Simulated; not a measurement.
# Co2Sb2S2, r2SCAN0: a self-consistent calculation at fixed positions

Program: an electronic-structure code (development build), plane waves with its own PAW datasets. The cell matches entry 9004093 of the Crystallography Open Database, at 1.026 times its volume per atom.

## Input

Lengths are in Å, energies in eV and positions fractional. Keys for the starting density, mixing and convergence are left out.

```yaml
crystal:
  lattice:
    - [4.91543071, 0.0, 0.0]
    - [0.0, 5.90295516, 0.0]
    - [0.0, 0.0, 3.63941596]
  atoms:
    - { symbol: Co, position: [0.2806, 0.0, 0.0], spin: 3.0 }
    - { symbol: Co, position: [0.7194, 0.5, 0.5], spin: -3.0 }
    - { symbol: Sb, position: [0.0412, 0.374, 0.0] }
    - { symbol: Sb, position: [0.9588, 0.874, 0.5] }
    - { symbol: S, position: [0.454, 0.6337, 0.0] }
    - { symbol: S, position: [0.546, 0.1337, 0.5] }
kpoints:
  mp_grid: { grid: [4, 3, 5], shift: [0, 0, 0] }
magnetization:
  spin_polarized: true
scf:
  occupations: { method: cold, width: 0.1907 }
hamiltonian:
  pseudopotentials: { kind: paw }
  xc: r2scan0
basis:
  ecutwfc: 500
```

## Result

- Free energy: -25068.5441 eV per cell, -4178.0907 eV per atom (its zero depends on the PAW datasets)
- Energy extrapolated to zero smearing: -25068.5441 eV per cell
- Valence electrons: 76
- k-points at the start of the run: 21
- Spin: collinear
- Total spin moment of the cell: about 0.0 μB

Electrons near each atom are the smooth valence density's integral over a sphere (radii in Å: Co 1.39, Sb 1.40, S 1.32). The spheres may overlap, only waves up to 11 Å⁻¹ are summed, and the values aren't ionic charges. The spin moments are the program's own, from other spheres that don't overlap.

| Atom | Electrons | Spin moment, μB |
|---|---|---|
| Co 1 | 17.02 | -1.00 |
| Co 2 | 17.02 | 1.00 |
| Sb 3 | 13.20 | -0.10 |
| Sb 4 | 13.20 | 0.10 |
| S 5 | 5.46 | 0.01 |
| S 6 | 5.46 | -0.01 |

Long-wave Fourier components of the smooth valence density, as its integral over the cell times exp(-iG·r), in electrons:

| h k l | d, Å | Re | Im |
|---|---|---|---|
| 1 0 0 | 4.915 | 8.89 | 0.00 |
| 1 1 0 | 3.777 | -2.29 | -22.4 |
| 1 -1 0 | 3.777 | 2.29 | -22.4 |
| 0 1 1 | 3.098 | 9.33 | -8.84 |
| 0 1 -1 | 3.098 | 9.33 | -8.84 |
| 0 2 0 | 2.951 | 24.3 | 12.4 |
| 1 0 1 | 2.925 | 0.00 | -30.4 |
| 1 0 -1 | 2.925 | 0.00 | -30.4 |
| 1 1 1 | 2.621 | -12.4 | -13.6 |
| 1 1 -1 | 2.621 | -12.4 | -13.6 |
| 1 -1 1 | 2.621 | -12.4 | 13.6 |
| 1 -1 -1 | 2.621 | -12.4 | 13.6 |
| 1 2 0 | 2.530 | -4.09 | 18.2 |
| 1 -2 0 | 2.530 | -4.09 | -18.2 |

This state isn't known to be the ground state. A hybrid can settle in a wrong state on a partly filled d or f shell, so these values are doubtful.
